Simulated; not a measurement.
# Fe2C2O6, r2SCAN: a self-consistent calculation at fixed positions

Program: an electronic-structure code (development build), plane waves with its own PAW datasets. The cell is strained, with displaced atoms. It was generated, and needn't be a real material.

## Input

Lengths are in Å, energies in eV and positions fractional. Keys for the starting density, mixing and convergence are left out.

```yaml
crystal:
  lattice:
    - [4.35677, -0.012893, -0.019694]
    - [-2.18955, 3.650633, 0.145535]
    - [-2.201151, 1.372684, 4.366066]
  atoms:
    - { symbol: Fe, position: [0.988481, 0.987874, 0.004709] }
    - { symbol: Fe, position: [0.495068, 0.495071, 0.50137] }
    - { symbol: C, position: [0.257447, 0.752659, 0.748853] }
    - { symbol: C, position: [0.747086, 0.256596, 0.244243] }
    - { symbol: O, position: [0.538577, 0.747075, 0.745325] }
    - { symbol: O, position: [0.240639, 0.030393, 0.747812] }
    - { symbol: O, position: [0.956486, 0.457259, 0.749915] }
    - { symbol: O, position: [0.466813, 0.258652, 0.249128] }
    - { symbol: O, position: [0.75184, 0.961474, 0.255894] }
    - { symbol: O, position: [0.036311, 0.534378, 0.248482] }
kpoints:
  mp_grid: { grid: [5, 5, 4], shift: [0.0, 0.5, 0.0] }
magnetization:
  spin_polarized: false
scf:
  occupations: { method: fermi_dirac }
  lower_state_search: "off"
hamiltonian:
  pseudopotentials: { kind: paw }
  xc: r2scan
basis:
  ecutwfc: 500
```

## Result

- Free energy: -12880.5500 eV per cell, -1288.0550 eV per atom (its zero depends on the PAW datasets)
- Energy extrapolated to zero smearing: -12880.5498 eV per cell
- Valence electrons: 76
- k-points at the start of the run: 51
- Spin: not polarised

Electrons near each atom are the smooth valence density's integral over a sphere (radii in Å: Fe 1.40, C 1.06, O 0.95). The spheres may overlap, only waves up to 11 Å⁻¹ are summed, and the values aren't ionic charges.

| Atom | Electrons |
|---|---|
| Fe 1 | 17.52 |
| Fe 2 | 17.65 |
| C 3 | 6.56 |
| C 4 | 6.79 |
| O 5 | 6.19 |
| O 6 | 6.25 |
| O 7 | 6.19 |
| O 8 | 6.19 |
| O 9 | 6.23 |
| O 10 | 6.31 |

Long-wave Fourier components of the smooth valence density, as its integral over the cell times exp(-iG·r), in electrons:

| h k l | d, Å | Re | Im |
|---|---|---|---|
| 0 0 1 | 4.302 | -0.27 | -0.29 |
| 1 -1 -1 | 3.642 | -0.10 | -0.02 |
| 1 0 0 | 3.611 | 0.11 | 0.92 |
| 0 1 0 | 3.437 | -0.38 | 0.55 |
| 0 1 1 | 3.271 | 14.2 | 0.95 |
| 1 0 -1 | 3.188 | 14.5 | 1.46 |
| 1 -1 0 | 3.179 | 14.8 | -0.08 |
| 1 -1 -2 | 2.501 | 27.7 | 0.60 |
| 1 0 1 | 2.477 | 27.7 | 0.72 |
| 0 1 -1 | 2.332 | 26.0 | 0.90 |
| 0 1 2 | 2.181 | 0.29 | 0.27 |
| 2 -1 -1 | 2.178 | 11.4 | 1.33 |
| 0 0 2 | 2.151 | -4.57 | -0.96 |
| 1 -2 -1 | 2.124 | 10.9 | -0.43 |

This state isn't known to be the ground state.
